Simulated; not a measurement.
# HAs2, a composed functional: a self-consistent calculation at fixed positions

Program: an electronic-structure code (development build), plane waves with its own PAW datasets. The cell is a known structure type with other elements put in, then strained and with its atoms displaced. It was generated, and needn't be a real material.

## Input

Lengths are in Å, energies in eV and positions fractional. Keys for the starting density, mixing and convergence are left out.

```yaml
crystal:
  lattice:
    - [-0.0064, 2.767051, 2.763124]
    - [2.756362, 0.003336, 2.753389]
    - [2.762409, 2.763363, -0.002712]
  atoms:
    - { symbol: H, position: [0.98152, 0.998229, 0.011658] }
    - { symbol: As, position: [0.240734, 0.25813, 0.262232] }
    - { symbol: As, position: [0.752288, 0.739559, 0.746061] }
kpoints:
  mp_grid: { grid: [6, 6, 6], shift: [0.0, 0.0, 0.5] }
magnetization:
  spin_polarized: false
scf:
  occupations: { method: fermi_dirac }
  lower_state_search: "off"
hamiltonian:
  pseudopotentials: { kind: paw }
  xc: { exchange: r2scan, correlation: pbe }
basis:
  ecutwfc: 500
```

## Result

- Free energy: -9741.5016 eV per cell, -3247.1672 eV per atom (its zero depends on the PAW datasets)
- Energy extrapolated to zero smearing: -9741.4819 eV per cell
- Valence electrons: 31
- k-points at the start of the run: 108
- Spin: not polarised

Electrons near each atom are the smooth valence density's integral over a sphere (radii in Å: H 0.66, As 1.40). The spheres may overlap, only waves up to 11 Å⁻¹ are summed, and the values aren't ionic charges.

| Atom | Electrons |
|---|---|
| H 1 | 0.54 |
| As 2 | 13.91 |
| As 3 | 13.91 |

Long-wave Fourier components of the smooth valence density, as its integral over the cell times exp(-iG·r), in electrons:

| h k l | d, Å | Re | Im |
|---|---|---|---|
| 1 0 0 | 3.197 | 1.44 | 0.09 |
| 0 0 1 | 3.191 | -0.38 | -0.02 |
| 1 1 1 | 3.187 | 2.20 | 0.04 |
| 0 1 0 | 3.182 | -0.52 | 0.00 |
| 1 0 1 | 2.764 | -18.3 | 0.10 |
| 0 1 1 | 2.763 | -18.2 | 0.32 |
| 1 1 0 | 2.760 | -18.3 | -0.47 |
| 1 0 -1 | 1.957 | 14.2 | 0.74 |
| 2 1 1 | 1.955 | 14.3 | 0.42 |
| 1 -1 0 | 1.954 | 14.2 | 0.25 |
| 1 1 2 | 1.954 | 14.2 | -0.32 |
| 0 1 -1 | 1.950 | 14.2 | 0.49 |
| 1 2 1 | 1.948 | 14.1 | 0.17 |
| 1 -1 -1 | 1.668 | -1.40 | -0.01 |

This state isn't known to be the ground state.
